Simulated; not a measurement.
# Nd3N2O6Al2, a composed functional +U: a self-consistent calculation at fixed positions

Program: an electronic-structure code (development build), plane waves with its own PAW datasets. The cell is a crystal's, with a point defect. It was generated, and needn't be a real material.

## Input

Lengths are in Å, energies in eV and positions fractional. Keys for the starting density, mixing and convergence are left out.

```yaml
crystal:
  lattice:
    - [0.084862, 7.410207, -0.041921]
    - [3.668506, 0.042431, -0.044822]
    - [1.931269, 1.909214, -6.154154]
  atoms:
    - { symbol: Nd, position: [0.312244, 0.645542, 0.699554], spin: 3.0 }
    - { symbol: Nd, position: [0.821597, 0.645329, 0.679362], spin: 3.0 }
    - { symbol: "N", position: [0.070954, 0.174258, 0.661614] }
    - { symbol: "N", position: [0.592438, 0.198099, 0.668124] }
    - { symbol: O, position: [0.266458, 0.037232, 0.952933] }
    - { symbol: O, position: [0.764702, 0.026112, 0.964153] }
    - { symbol: O, position: [0.008856, 0.499565, 0.975019] }
    - { symbol: O, position: [0.49874, 0.485752, 0.992115] }
    - { symbol: Al, position: [0.992774, 0.029362, 0.996938] }
    - { symbol: Al, position: [0.47878, 0.993447, 0.02264] }
    - { symbol: O, position: [0.416424, 0.84451, 0.333933] }
    - { symbol: O, position: [0.917103, 0.821112, 0.342971] }
    - { symbol: Nd, position: [0.682368, 0.340032, 0.265847], spin: 3.0 }
kpoints:
  mp_grid: { grid: [3, 5, 3], shift: [0.0, 0.0, 0.5] }
magnetization:
  spin_polarized: true
scf:
  occupations: { method: gaussian, width: 0.1215 }
hamiltonian:
  pseudopotentials: { kind: paw }
  xc: { exchange: r2scan, correlation: pbesol }
  hubbard:
    sites:
      - { species: Nd, l: f, u_eff: 6.63 }
      - { species: O, l: p, u_eff: 2.03 }
    projectors: atomic
basis:
  ecutwfc: 500
```

## Result

- Free energy: -27355.1768 eV per cell, -2104.2444 eV per atom (its zero depends on the PAW datasets)
- Energy extrapolated to zero smearing: -27355.1761 eV per cell
- Valence electrons: 94
- k-points at the start of the run: 23
- Spin: collinear
- Total spin moment of the cell: about 6.0 μB

Electrons near each atom are the smooth valence density's integral over a sphere (radii in Å: Nd 1.40, N 1.02, O 0.95, Al 1.40). The spheres may overlap, only waves up to 11 Å⁻¹ are summed, and the values aren't ionic charges. The spin moments are the program's own, from other spheres that don't overlap.

| Atom | Electrons | Spin moment, μB |
|---|---|---|
| Nd 1 | 11.51 | 2.85 |
| Nd 2 | 11.65 | 2.76 |
| N 3 | 4.60 | -1.24 |
| N 4 | 4.76 | -0.78 |
| O 5 | 5.89 | -0.15 |
| O 6 | 5.92 | -0.08 |
| O 7 | 5.93 | -0.09 |
| O 8 | 5.90 | -0.07 |
| Al 9 | 4.15 | 0.00 |
| Al 10 | 4.04 | 0.00 |
| O 11 | 5.77 | -0.07 |
| O 12 | 5.76 | -0.09 |
| Nd 13 | 11.40 | 2.93 |

Long-wave Fourier components of the smooth valence density, as its integral over the cell times exp(-iG·r), in electrons:

| h k l | d, Å | Re | Im |
|---|---|---|---|
| 1 0 0 | 7.069 | -3.98 | 10.3 |
| 0 0 1 | 6.120 | 6.13 | 11.6 |
| 1 0 1 | 5.515 | 9.03 | 2.93 |
| 1 0 -1 | 4.064 | -8.94 | -7.09 |
| 2 0 1 | 3.556 | -2.48 | -10.4 |
| 0 1 1 | 3.537 | -3.28 | -12.5 |
| 2 0 0 | 3.535 | -4.88 | 9.64 |
| 0 1 0 | 3.489 | -4.45 | 4.74 |
| 1 1 1 | 3.299 | -1.82 | -5.25 |
| 1 -1 0 | 3.221 | -4.33 | -6.79 |
| 1 0 2 | 3.176 | 4.01 | -5.25 |
| 0 0 2 | 3.060 | -5.55 | 0.98 |
| 1 1 0 | 3.044 | 6.44 | 0.12 |
| 1 -1 -1 | 3.043 | 5.91 | -1.42 |

This state isn't known to be the ground state. An open f shell has many self-consistent states, and a run often ends in a higher one.
